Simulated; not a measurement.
# Rb2Sr2Sn2, a composed functional: a self-consistent calculation at fixed positions

Program: an electronic-structure code (development build), plane waves with its own PAW datasets. The cell is a known structure type with other elements put in, then strained and with its atoms displaced. It was generated, and needn't be a real material.

## Input

Lengths are in Å, energies in eV and positions fractional. Keys for the starting density, mixing and convergence are left out.

```yaml
crystal:
  lattice:
    - [5.170224, 0.011582, 0.000516]
    - [-2.575081, 4.384031, -0.124577]
    - [0.001032, -0.287013, 10.17146]
  atoms:
    - { symbol: Rb, position: [0.336386, 0.668857, 0.250718] }
    - { symbol: Rb, position: [0.665375, 0.339464, 0.750377] }
    - { symbol: Sr, position: [0.987769, 0.005869, 0.0019] }
    - { symbol: Sr, position: [0.989386, 0.986213, 0.503432] }
    - { symbol: Sn, position: [0.325889, 0.666893, 0.750126] }
    - { symbol: Sn, position: [0.686794, 0.339491, 0.246395] }
kpoints:
  mp_grid: { grid: [3, 3, 1], shift: [0, 0, 0] }
magnetization:
  spin_polarized: false
scf:
  occupations: { method: fermi_dirac }
hamiltonian:
  pseudopotentials: { kind: paw }
  xc: { preset: r2scan0, exx: 0.231 }
basis:
  ecutwfc: 500
```

## Result

The hybrid ran on the mesh above. Its free energy and density were then corrected to a 4×4×2 mesh, by adding the change that an r2SCAN run showed between the two meshes.

- Free energy: -25740.3750 eV per cell, -4290.0625 eV per atom (its zero depends on the PAW datasets)
- Valence electrons: 66
- k-points at the start of the run: 5
- Spin: not polarised

Electrons near each atom are the smooth valence density's integral over a sphere (radii in Å: Rb 1.40, Sr 1.40, Sn 1.40). The spheres may overlap, only waves up to 11 Å⁻¹ are summed, and the values aren't ionic charges.

| Atom | Electrons |
|---|---|
| Rb 1 | 7.62 |
| Rb 2 | 7.62 |
| Sr 3 | 7.92 |
| Sr 4 | 7.92 |
| Sn 5 | 12.29 |
| Sn 6 | 12.30 |

Long-wave Fourier components of the smooth valence density, as its integral over the cell times exp(-iG·r), in electrons:

| h k l | d, Å | Re | Im |
|---|---|---|---|
| 0 0 1 | 10.159 | 0.30 | 0.09 |
| 0 0 2 | 5.080 | -22.0 | -0.89 |
| 1 0 0 | 4.463 | -2.14 | 1.36 |
| 1 -1 0 | 4.445 | -4.64 | 0.74 |
| 0 1 0 | 4.385 | -4.11 | 0.71 |
| 1 0 -1 | 4.129 | -9.19 | 0.95 |
| 1 -1 1 | 4.116 | -7.37 | 1.20 |
| 0 1 -1 | 4.111 | 7.95 | -1.15 |
| 1 0 1 | 4.044 | 8.90 | -0.33 |
| 1 -1 -1 | 4.029 | 6.92 | 0.00 |
| 0 1 1 | 3.945 | -7.91 | -0.79 |
| 0 1 -2 | 3.416 | 24.9 | 0.09 |
| 1 0 -2 | 3.401 | 22.3 | 0.62 |
| 1 -1 2 | 3.394 | 24.5 | 0.21 |

This state isn't known to be the ground state.
